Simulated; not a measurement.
# Se2CrCe, revPBE with spin-orbit coupling: a self-consistent calculation at fixed positions

Program: an electronic-structure code (development build), plane waves with its own PAW datasets. The cell is a known structure type with other elements put in, at an estimated volume. It was generated, and needn't be a real material.

## Input

Lengths are in Å, energies in eV and positions fractional. Keys for the starting density, mixing and convergence are left out.

```yaml
crystal:
  lattice:
    - [0.0, 3.728239, 0.0]
    - [3.229057, -1.864119, 0.0]
    - [-1.074806, 1.864119, -7.250312]
  atoms:
    - { symbol: Se, position: [0.77273, 0.72715, 0.18169] }
    - { symbol: Se, position: [0.22727, 0.27285, 0.81831] }
    - { symbol: Cr, position: [0.5, 0.0, 0.0] }
    - { symbol: Ce, position: [0.0, 0.5, 0.5] }
kpoints:
  mp_grid: { grid: [6, 6, 3], shift: [0.0, 0.0, 0.5] }
magnetization:
  noncollinear: true
  spin_orbit: true
scf:
  occupations: { method: fermi_dirac }
hamiltonian:
  pseudopotentials: { kind: paw_fr }
  xc: revpbe
basis:
  ecutwfc: 420
```

## Result

- Free energy: -20918.8642 eV per cell, -5229.7160 eV per atom (its zero depends on the PAW datasets)
- Energy extrapolated to zero smearing: -20918.6388 eV per cell
- Valence electrons: 58
- k-points at the start of the run: 56
- Spin: spinor wavefunctions, with every site's spin moment under 0.01 μB

Electrons near each atom are the smooth valence density's integral over a sphere (radii in Å: Se 1.40, Cr 1.40, Ce 1.40). The spheres may overlap, only waves up to 11 Å⁻¹ are summed, and the values aren't ionic charges.

| Atom | Electrons |
|---|---|
| Se 1 | 15.18 |
| Se 2 | 15.18 |
| Cr 3 | 13.38 |
| Ce 4 | 9.37 |

Long-wave Fourier components of the smooth valence density, as its integral over the cell times exp(-iG·r), in electrons:

| h k l | d, Å | Re | Im |
|---|---|---|---|
| 0 0 1 | 7.250 | 15.3 | 0.00 |
| 0 0 2 | 3.625 | 0.67 | 0.00 |
| 0 1 0 | 3.194 | 1.52 | 0.00 |
| 1 0 0 | 3.194 | -1.54 | 0.00 |
| 1 -1 1 | 3.194 | -1.54 | 0.00 |
| 1 0 1 | 3.095 | 6.98 | 0.00 |
| 1 -1 0 | 3.095 | 6.98 | 0.00 |
| 0 1 -1 | 3.095 | -6.98 | 0.00 |
| 0 1 1 | 2.777 | 30.2 | 0.00 |
| 1 0 -1 | 2.776 | -30.2 | 0.00 |
| 1 -1 2 | 2.776 | -30.2 | 0.00 |
| 1 0 2 | 2.593 | 7.87 | 0.00 |
| 1 -1 -1 | 2.593 | 7.87 | 0.00 |
| 0 1 -2 | 2.593 | -7.86 | 0.00 |

A later search on this cell and these settings reached a state 264 meV per atom lower, so the state above isn't the ground state. An open f shell has many self-consistent states, and a run often ends in a higher one.
